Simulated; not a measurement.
# Pt2O4Cu6, PBE +U: a self-consistent calculation at fixed positions

Program: an electronic-structure code (development build), plane waves with its own PAW datasets. The cell is a known structure type with other elements put in, at an estimated volume. It was generated, and needn't be a real material.

## Input

Lengths are in Å, energies in eV and positions fractional. Keys for the starting density, mixing and convergence are left out.

```yaml
crystal:
  lattice:
    - [2.32694721, 4.03038856, 0.0]
    - [-2.32694721, 4.03038856, 0.0]
    - [0.0, 0.0, 9.6481889]
  atoms:
    - { symbol: Pt, position: [0.0, 0.0, 0.25] }
    - { symbol: Pt, position: [0.0, 0.0, 0.75] }
    - { symbol: O, position: [0.3333, 0.3334, 0.095] }
    - { symbol: O, position: [0.3333, 0.3334, 0.595] }
    - { symbol: O, position: [0.6667, 0.6666, 0.405] }
    - { symbol: O, position: [0.6667, 0.6666, 0.905] }
    - { symbol: Cu, position: [0.5, 0.0, 0.0] }
    - { symbol: Cu, position: [0.5, 0.0, 0.5] }
    - { symbol: Cu, position: [0.5, 0.5, 0.0] }
    - { symbol: Cu, position: [0.5, 0.5, 0.5] }
    - { symbol: Cu, position: [0.0, 0.5, 0.0] }
    - { symbol: Cu, position: [0.0, 0.5, 0.5] }
kpoints:
  mp_grid: { grid: [5, 5, 2], shift: [0.0, 0.0, 0.5] }
magnetization:
  spin_polarized: true
scf:
  occupations: { method: fermi_dirac }
hamiltonian:
  pseudopotentials: { kind: paw }
  xc: pbe
  hubbard:
    projectors: all-electron-ortho-atomic
    sites: [{ species: Cu, l: d, u_eff: 5.65 }]
basis:
  ecutwfc: 420
```

## Result

- Free energy: -67039.0910 eV per cell, -5586.5909 eV per atom (its zero depends on the PAW datasets)
- Energy extrapolated to zero smearing: -67038.9455 eV per cell
- Valence electrons: 174
- k-points at the start of the run: 15
- Spin: collinear, with every site's spin moment under 0.01 μB

Electrons near each atom are the smooth valence density's integral over a sphere (radii in Å: Pt 1.40, O 0.95, Cu 1.40). The spheres may overlap, only waves up to 11 Å⁻¹ are summed, and the values aren't ionic charges.

| Atom | Electrons |
|---|---|
| Pt 1 | 16.50 |
| Pt 2 | 16.50 |
| O 3 | 6.14 |
| O 4 | 6.14 |
| O 5 | 6.14 |
| O 6 | 6.14 |
| Cu 7 | 20.70 |
| Cu 8 | 20.70 |
| Cu 9 | 20.70 |
| Cu 10 | 20.70 |
| Cu 11 | 20.70 |
| Cu 12 | 20.70 |

Long-wave Fourier components of the smooth valence density, as its integral over the cell times exp(-iG·r), in electrons:

| h k l | d, Å | Re | Im |
|---|---|---|---|
| 0 0 2 | 4.824 | 79.8 | 0.00 |
| 0 1 0 | 4.030 | -15.6 | 0.00 |
| 1 0 0 | 4.030 | -15.6 | 0.00 |
| 1 1 0 | 4.030 | -15.6 | 0.00 |
| 0 1 2 | 3.093 | -69.4 | 0.00 |
| 0 1 -2 | 3.093 | -40.5 | 0.00 |
| 1 0 2 | 3.093 | -69.4 | 0.00 |
| 1 0 -2 | 3.093 | -40.5 | 0.00 |
| 1 1 2 | 3.093 | -40.5 | 0.00 |
| 1 1 -2 | 3.093 | -69.4 | 0.00 |
| 0 0 4 | 2.412 | 84.1 | 0.00 |
| 1 -1 0 | 2.327 | 5.57 | 0.00 |
| 1 2 0 | 2.327 | 5.57 | 0.00 |
| 2 1 0 | 2.327 | 5.57 | 0.00 |

This state isn't known to be the ground state.
